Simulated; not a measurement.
# LiBa2OsO6C4Mo8, PBEsol: a self-consistent calculation at fixed positions

Program: an electronic-structure code (development build), plane waves with its own PAW datasets. The cell is a stack of two films. It was generated, and needn't be a real material.

## Input

Lengths are in Å, energies in eV and positions fractional. Keys for the starting density, mixing and convergence are left out.

```yaml
crystal:
  lattice:
    - [5.4627, 0.012308, -0.012434]
    - [-0.013225, -5.878315, 0.007819]
    - [-0.022341, -0.013075, 9.789187]
  atoms:
    - { symbol: Li, position: [0.700633, 0.722296, 0.101405] }
    - { symbol: Ba, position: [0.17629, 0.720089, 0.312251] }
    - { symbol: Ba, position: [0.691041, 0.207298, 0.305851] }
    - { symbol: Os, position: [0.189502, 0.214079, 0.093144] }
    - { symbol: O, position: [0.951427, 0.450461, 0.104398] }
    - { symbol: O, position: [0.414891, 0.449371, 0.097885] }
    - { symbol: O, position: [0.417032, 0.99494, 0.094616] }
    - { symbol: O, position: [0.950744, 0.98057, 0.099948] }
    - { symbol: O, position: [0.171735, 0.225096, 0.296492] }
    - { symbol: O, position: [0.68837, 0.720241, 0.31367] }
    - { symbol: C, position: [0.016322, 0.993809, 0.769432] }
    - { symbol: C, position: [0.525229, 0.742412, 0.530783] }
    - { symbol: C, position: [0.53111, 0.233804, 0.766893] }
    - { symbol: C, position: [0.010342, 0.482509, 0.536022] }
    - { symbol: Mo, position: [0.85526, 0.73519, 0.880521] }
    - { symbol: Mo, position: [0.353285, 0.987796, 0.891035] }
    - { symbol: Mo, position: [0.675595, 0.988081, 0.648393] }
    - { symbol: Mo, position: [0.191099, 0.743496, 0.648584] }
    - { symbol: Mo, position: [0.694689, 0.495908, 0.653254] }
    - { symbol: Mo, position: [0.194957, 0.235039, 0.646904] }
    - { symbol: Mo, position: [0.855941, 0.230808, 0.888771] }
    - { symbol: Mo, position: [0.352373, 0.490288, 0.88489] }
kpoints:
  mp_grid: { grid: [4, 3, 2], shift: [0.5, 0.0, 0.0] }
magnetization:
  spin_polarized: false
scf:
  occupations: { method: fermi_dirac }
  lower_state_search: "off"
hamiltonian:
  pseudopotentials: { kind: paw }
  xc: pbesol
basis:
  ecutwfc: 420
```

## Result

- Free energy: -66705.7332 eV per cell, -3032.0788 eV per atom (its zero depends on the PAW datasets)
- Energy extrapolated to zero smearing: -66705.5064 eV per cell
- Valence electrons: 203
- k-points at the start of the run: 12
- Spin: not polarised

Electrons near each atom are the smooth valence density's integral over a sphere (radii in Å: Li 1.40, Ba 1.40, Os 1.40, O 0.95, C 1.06, Mo 1.40). The spheres may overlap, only waves up to 11 Å⁻¹ are summed, and the values aren't ionic charges.

| Atom | Electrons |
|---|---|
| Li 1 | 3.36 |
| Ba 2 | 7.41 |
| Ba 3 | 7.38 |
| Os 4 | 16.31 |
| O 5 | 5.63 |
| O 6 | 5.72 |
| O 7 | 5.80 |
| O 8 | 5.66 |
| O 9 | 5.60 |
| O 10 | 5.46 |
| C 11 | 4.20 |
| C 12 | 3.71 |
| C 13 | 4.20 |
| C 14 | 3.76 |
| Mo 15 | 12.65 |
| Mo 16 | 12.96 |
| Mo 17 | 13.00 |
| Mo 18 | 12.85 |
| Mo 19 | 12.93 |
| Mo 20 | 12.84 |
| Mo 21 | 12.80 |
| Mo 22 | 12.67 |

Long-wave Fourier components of the smooth valence density, as its integral over the cell times exp(-iG·r), in electrons:

| h k l | d, Å | Re | Im |
|---|---|---|---|
| 0 0 1 | 9.789 | 25.3 | 34.6 |
| 0 1 0 | 5.878 | 4.43 | -12.3 |
| 1 0 0 | 5.463 | 5.59 | -11.5 |
| 0 1 1 | 5.045 | 0.79 | -13.8 |
| 0 1 -1 | 5.034 | 11.9 | -16.1 |
| 0 0 2 | 4.894 | -13.1 | -18.1 |
| 1 0 -1 | 4.779 | 10.2 | -5.92 |
| 1 0 1 | 4.761 | -1.91 | -14.5 |
| 1 -1 0 | 4.011 | 12.7 | 2.15 |
| 1 1 0 | 3.993 | -13.2 | -7.99 |
| 0 1 2 | 3.766 | -12.7 | -0.27 |
| 0 1 -2 | 3.756 | 6.02 | 1.12 |
| 1 -1 -1 | 3.718 | 8.51 | 4.28 |
| 1 -1 1 | 3.704 | 18.2 | -7.77 |

This state isn't known to be the ground state.
